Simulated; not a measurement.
# Ga2Rb2Se4, PBE: a self-consistent calculation at fixed positions

Program: an electronic-structure code (development build), plane waves with its own PAW datasets. The cell is a known structure type with other elements put in, then strained and with its atoms displaced. It was generated, and needn't be a real material.

## Input

Lengths are in Å, energies in eV and positions fractional. Keys for the starting density, mixing and convergence are left out.

```yaml
crystal:
  lattice:
    - [3.710014, 6.157681, -0.059467]
    - [3.822399, -6.226011, -0.024347]
    - [2.401035, -0.005599, -5.606628]
  atoms:
    - { symbol: Ga, position: [0.994787, 0.001236, 0.746045] }
    - { symbol: Ga, position: [0.002326, 0.997794, 0.250314] }
    - { symbol: Rb, position: [0.358322, 0.645577, 0.747282] }
    - { symbol: Rb, position: [0.654928, 0.361294, 0.252443] }
    - { symbol: Se, position: [0.281615, 0.069299, 0.917776] }
    - { symbol: Se, position: [0.935873, 0.733998, 0.599744] }
    - { symbol: Se, position: [0.718692, 0.913582, 0.085443] }
    - { symbol: Se, position: [0.078564, 0.274057, 0.400297] }
kpoints:
  mp_grid: { grid: [3, 3, 3], shift: [0.5, 0.0, 0.0] }
magnetization:
  spin_polarized: false
scf:
  occupations: { method: fermi_dirac }
  lower_state_search: "off"
hamiltonian:
  pseudopotentials: { kind: paw }
  xc: pbe
basis:
  ecutwfc: 420
```

## Result

- Free energy: -35983.7754 eV per cell, -4497.9719 eV per atom (its zero depends on the PAW datasets)
- Energy extrapolated to zero smearing: -35983.7754 eV per cell
- Valence electrons: 108
- k-points at the start of the run: 14
- Spin: not polarised

Electrons near each atom are the smooth valence density's integral over a sphere (radii in Å: Ga 1.40, Rb 1.40, Se 1.40). The spheres may overlap, only waves up to 11 Å⁻¹ are summed, and the values aren't ionic charges.

| Atom | Electrons |
|---|---|
| Ga 1 | 12.58 |
| Ga 2 | 12.51 |
| Rb 3 | 7.45 |
| Rb 4 | 7.45 |
| Se 5 | 15.15 |
| Se 6 | 15.25 |
| Se 7 | 15.19 |
| Se 8 | 15.21 |

Long-wave Fourier components of the smooth valence density, as the integral over the cell of the density times exp(-iG·r), in electrons:

| h k l | d, Å | Re | Im |
|---|---|---|---|
| 1 -1 0 | 6.191 | 37.3 | -0.47 |
| 0 1 0 | 6.070 | 36.2 | 1.72 |
| 1 0 0 | 5.973 | 35.0 | -0.62 |
| 0 0 1 | 5.580 | 1.05 | -0.25 |
| 0 1 1 | 5.101 | 4.46 | 1.76 |
| 1 0 1 | 5.066 | -8.73 | 0.69 |
| 1 -1 1 | 4.157 | 14.8 | -1.19 |
| 1 -1 -1 | 4.133 | -15.6 | 0.44 |
| 1 1 1 | 3.667 | -6.28 | -0.03 |
| 1 -2 0 | 3.571 | 21.9 | -1.89 |
| 0 1 -1 | 3.533 | 36.6 | 0.23 |
| 2 -1 0 | 3.511 | 21.3 | -0.03 |
| 1 0 -1 | 3.506 | -35.0 | 0.71 |
| 1 1 0 | 3.445 | 1.41 | -0.27 |

This state isn't known to be the ground state.
